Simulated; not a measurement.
# Ni2O2, PBE: a self-consistent calculation at fixed positions

Program: an electronic-structure code (development build), plane waves with its own PAW datasets. The cell is a known structure type with other elements put in, at an estimated volume. It was generated, and needn't be a real material.

## Input

Lengths are in Å, energies in eV and positions fractional. Keys for the starting density, mixing and convergence are left out.

```yaml
crystal:
  lattice:
    - [4.22525565, 2.11262782, 2.11262782]
    - [2.11262782, 4.22525565, 2.11262782]
    - [2.11262782, 2.11262782, 4.22525565]
  atoms:
    - { symbol: Ni, position: [0.0, 0.0, 0.0], spin: 2.0 }
    - { symbol: Ni, position: [0.5, 0.5, 0.5], spin: -2.0 }
    - { symbol: O, position: [0.25, 0.25, 0.25] }
    - { symbol: O, position: [0.75, 0.75, 0.75] }
kpoints:
  mp_grid: { grid: [7, 7, 7], shift: [0.5, 0.5, 0.5] }
magnetization:
  spin_polarized: true
scf:
  occupations: { method: fermi_dirac, width: 0.0368 }
hamiltonian:
  pseudopotentials: { kind: paw }
  xc: pbe
basis:
  ecutwfc: 420
```

## Result

- Free energy: -12811.8689 eV per cell, -3202.9672 eV per atom (its zero depends on the PAW datasets)
- Energy extrapolated to zero smearing: -12811.8689 eV per cell
- Valence electrons: 48
- k-points at the start of the run: 44
- Spin: collinear
- Total spin moment of the cell: about 0.0 μB

Electrons near each atom are the smooth valence density's integral over a sphere (radii in Å: Ni 1.38, O 0.95). The spheres may overlap, only waves up to 11 Å⁻¹ are summed, and the values aren't ionic charges. The spin moments are the program's own, from other spheres that don't overlap.

| Atom | Electrons | Spin moment, μB |
|---|---|---|
| Ni 1 | 17.54 | 1.38 |
| Ni 2 | 17.54 | -1.38 |
| O 3 | 5.64 | 0.00 |
| O 4 | 5.64 | 0.00 |

Long-wave Fourier components of the smooth valence density, as its integral over the cell times exp(-iG·r), in electrons:

| h k l | d, Å | Re | Im |
|---|---|---|---|
| 1 1 0 | 2.439 | 16.6 | 0.00 |
| 0 1 1 | 2.439 | 16.6 | 0.00 |
| 1 0 1 | 2.439 | 16.6 | 0.00 |
| 2 2 2 | 2.439 | 16.6 | 0.00 |
| 1 1 2 | 2.113 | 28.3 | 0.00 |
| 1 2 1 | 2.113 | 28.3 | 0.00 |
| 2 1 1 | 2.113 | 28.3 | 0.00 |
| 1 0 -1 | 1.494 | 19.2 | 0.00 |
| 0 1 -1 | 1.494 | 19.2 | 0.00 |
| 1 -1 0 | 1.494 | 19.2 | 0.00 |
| 3 3 2 | 1.494 | 19.2 | 0.00 |
| 2 3 3 | 1.494 | 19.2 | 0.00 |
| 3 2 3 | 1.494 | 19.2 | 0.00 |
| 0 0 2 | 1.274 | 10.2 | 0.00 |

This state isn't known to be the ground state.
